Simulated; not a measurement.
# Be8Cu4, PBE: a self-consistent calculation at fixed positions

Program: an electronic-structure code (development build), plane waves with its own PAW datasets. The cell is a known structure type with other elements put in, at an estimated volume. It was generated, and needn't be a real material.

## Input

Lengths are in Å, energies in eV and positions fractional. Keys for the starting density, mixing and convergence are left out.

```yaml
crystal:
  lattice:
    - [4.282363, 0.0, 0.0]
    - [-2.141181, 3.708639, 0.0]
    - [0.0, 0.0, 6.967561]
  atoms:
    - { symbol: Be, position: [0.83031, 0.66062, 0.25] }
    - { symbol: Be, position: [0.16969, 0.83031, 0.75] }
    - { symbol: Be, position: [0.33938, 0.16969, 0.25] }
    - { symbol: Be, position: [0.16969, 0.33938, 0.75] }
    - { symbol: Be, position: [0.83031, 0.16969, 0.25] }
    - { symbol: Be, position: [0.66062, 0.83031, 0.75] }
    - { symbol: Be, position: [0.0, 0.0, 0.0] }
    - { symbol: Be, position: [0.0, 0.0, 0.5] }
    - { symbol: Cu, position: [0.3333, 0.6667, 0.06161] }
    - { symbol: Cu, position: [0.6666, 0.3333, 0.56161] }
    - { symbol: Cu, position: [0.3333, 0.6667, 0.43839] }
    - { symbol: Cu, position: [0.6667, 0.3334, 0.93839] }
kpoints:
  mp_grid: { grid: [5, 5, 3], shift: [0.0, 0.0, 0.5] }
magnetization:
  spin_polarized: false
scf:
  occupations: { method: fermi_dirac, width: 0.0554 }
  lower_state_search: "off"
hamiltonian:
  pseudopotentials: { kind: paw }
  xc: pbe
basis:
  ecutwfc: 420
```

## Result

- Free energy: -27243.9862 eV per cell, -2270.3322 eV per atom (its zero depends on the PAW datasets)
- Energy extrapolated to zero smearing: -27243.9655 eV per cell
- Valence electrons: 92
- k-points at the start of the run: 24
- Spin: not polarised

Electrons near each atom are the smooth valence density's integral over a sphere (radii in Å: Be 1.31, Cu 1.40). The spheres may overlap, only waves up to 11 Å⁻¹ are summed, and the values aren't ionic charges.

| Atom | Electrons |
|---|---|
| Be 1 | 2.39 |
| Be 2 | 2.39 |
| Be 3 | 2.39 |
| Be 4 | 2.39 |
| Be 5 | 2.39 |
| Be 6 | 2.39 |
| Be 7 | 2.36 |
| Be 8 | 2.36 |
| Cu 9 | 18.87 |
| Cu 10 | 18.87 |
| Cu 11 | 18.87 |
| Cu 12 | 18.87 |

Long-wave Fourier components of the smooth valence density, as the integral over the cell of the density times exp(-iG·r), in electrons:

| h k l | d, Å | Re | Im |
|---|---|---|---|
| 0 1 0 | 3.709 | -28.8 | 0.01 |
| 1 0 0 | 3.709 | -28.8 | -0.01 |
| 1 -1 0 | 3.709 | -28.9 | -0.01 |
| 0 0 2 | 3.484 | 40.7 | 0.00 |
| 0 1 1 | 3.274 | 18.4 | 0.00 |
| 0 1 -1 | 3.274 | -18.4 | 0.01 |
| 1 0 1 | 3.274 | -18.4 | 0.00 |
| 1 0 -1 | 3.274 | 18.4 | 0.01 |
| 1 -1 1 | 3.274 | 18.4 | 0.01 |
| 1 -1 -1 | 3.274 | -18.4 | -0.01 |
| 0 1 2 | 2.539 | -18.7 | 0.00 |
| 0 1 -2 | 2.539 | -18.7 | 0.01 |
| 1 0 2 | 2.539 | -18.7 | 0.00 |
| 1 0 -2 | 2.539 | -18.7 | -0.01 |

This state isn't known to be the ground state.
